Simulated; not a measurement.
# Fe2O3H2, PBE with spin-orbit coupling: a self-consistent calculation at fixed positions

Program: an electronic-structure code (development build), plane waves with its own PAW datasets. The cell is a crystal's, with a point defect. It was generated, and needn't be a real material.

## Input

Lengths are in Å, energies in eV and positions fractional. Keys for the starting density, mixing and convergence are left out.

```yaml
crystal:
  lattice:
    - [-3.893837, -0.096622, -0.006224]
    - [0.004921, -0.041157, 3.040285]
    - [0.158629, 6.012267, 1.436013]
  atoms:
    - { symbol: Fe, position: [0.746924, 0.318257, 0.371203], spin: 4, spin_axis: [-0.99969, -0.02481, -0.0016] }
    - { symbol: Fe, position: [0.23539, 0.715132, 0.626932], spin: 4, spin_axis: [-0.99969, -0.02481, -0.0016] }
    - { symbol: O, position: [0.263941, 0.273189, 0.441978] }
    - { symbol: O, position: [0.738984, 0.950458, 0.151058] }
    - { symbol: O, position: [0.257223, 0.09222, 0.821961] }
    - { symbol: H, position: [0.004138, 0.985776, 0.001708] }
    - { symbol: H, position: [0.514467, 0.015326, 0.005255] }
kpoints:
  mp_grid: { grid: [5, 6, 3], shift: [0.5, 0.5, 0.0] }
magnetization:
  noncollinear: true
  spin_orbit: true
scf:
  occupations: { method: fermi_dirac, width: 0.0555 }
hamiltonian:
  pseudopotentials: { kind: paw_fr }
  xc: pbe
basis:
  ecutwfc: 420
```

## Result

- Free energy: -10692.9488 eV per cell, -1527.5641 eV per atom (its zero depends on the PAW datasets)
- Energy extrapolated to zero smearing: -10692.9276 eV per cell
- Valence electrons: 52
- k-points at the start of the run: 90
- Spin: spinor wavefunctions
- Total spin moment of the cell: about (-0.6, -5.9, -0.9) μB

Electrons near each atom are the smooth valence density's integral over a sphere (radii in Å: Fe 1.40, O 0.95, H 0.66). The spheres may overlap, only waves up to 11 Å⁻¹ are summed, and the values aren't ionic charges. The spin moments are the program's own, under a smooth weight round each atom that overlaps its neighbours', so an atom can show some of a neighbour's spin and they needn't add up to the total.

| Atom | Electrons | Spin moment (x, y, z), μB |
|---|---|---|
| Fe 1 | 15.71 | -0.31, -3.26, -0.54 |
| Fe 2 | 16.40 | -0.22, -2.02, -0.32 |
| O 3 | 5.76 | -0.06, -0.58, -0.09 |
| O 4 | 5.72 | -0.04, -0.37, -0.06 |
| O 5 | 5.68 | -0.03, -0.24, -0.04 |
| H 6 | 0.51 | -0.01, -0.06, -0.01 |
| H 7 | 0.68 | -0.01, -0.08, -0.01 |

Long-wave Fourier components of the smooth valence density, as its integral over the cell times exp(-iG·r), in electrons:

| h k l | d, Å | Re | Im |
|---|---|---|---|
| 0 0 1 | 6.025 | -17.9 | -1.63 |
| 1 0 0 | 3.890 | -0.08 | -4.88 |
| 1 0 -1 | 3.346 | -24.1 | 3.97 |
| 1 0 1 | 3.195 | 22.5 | 6.20 |
| 0 0 2 | 3.013 | -0.57 | 2.13 |
| 0 1 0 | 2.967 | 1.19 | -4.57 |
| 0 1 1 | 2.928 | -2.95 | 4.79 |
| 0 1 -1 | 2.457 | 21.3 | 1.07 |
| 1 0 -2 | 2.443 | 10.7 | -0.66 |
| 0 1 2 | 2.392 | 21.2 | -4.81 |
| 1 1 0 | 2.368 | 11.0 | 0.48 |
| 1 -1 -1 | 2.358 | 8.72 | 3.41 |
| 1 -1 0 | 2.349 | -11.9 | -2.39 |
| 1 0 2 | 2.325 | -10.5 | -2.93 |

This state isn't known to be the ground state.
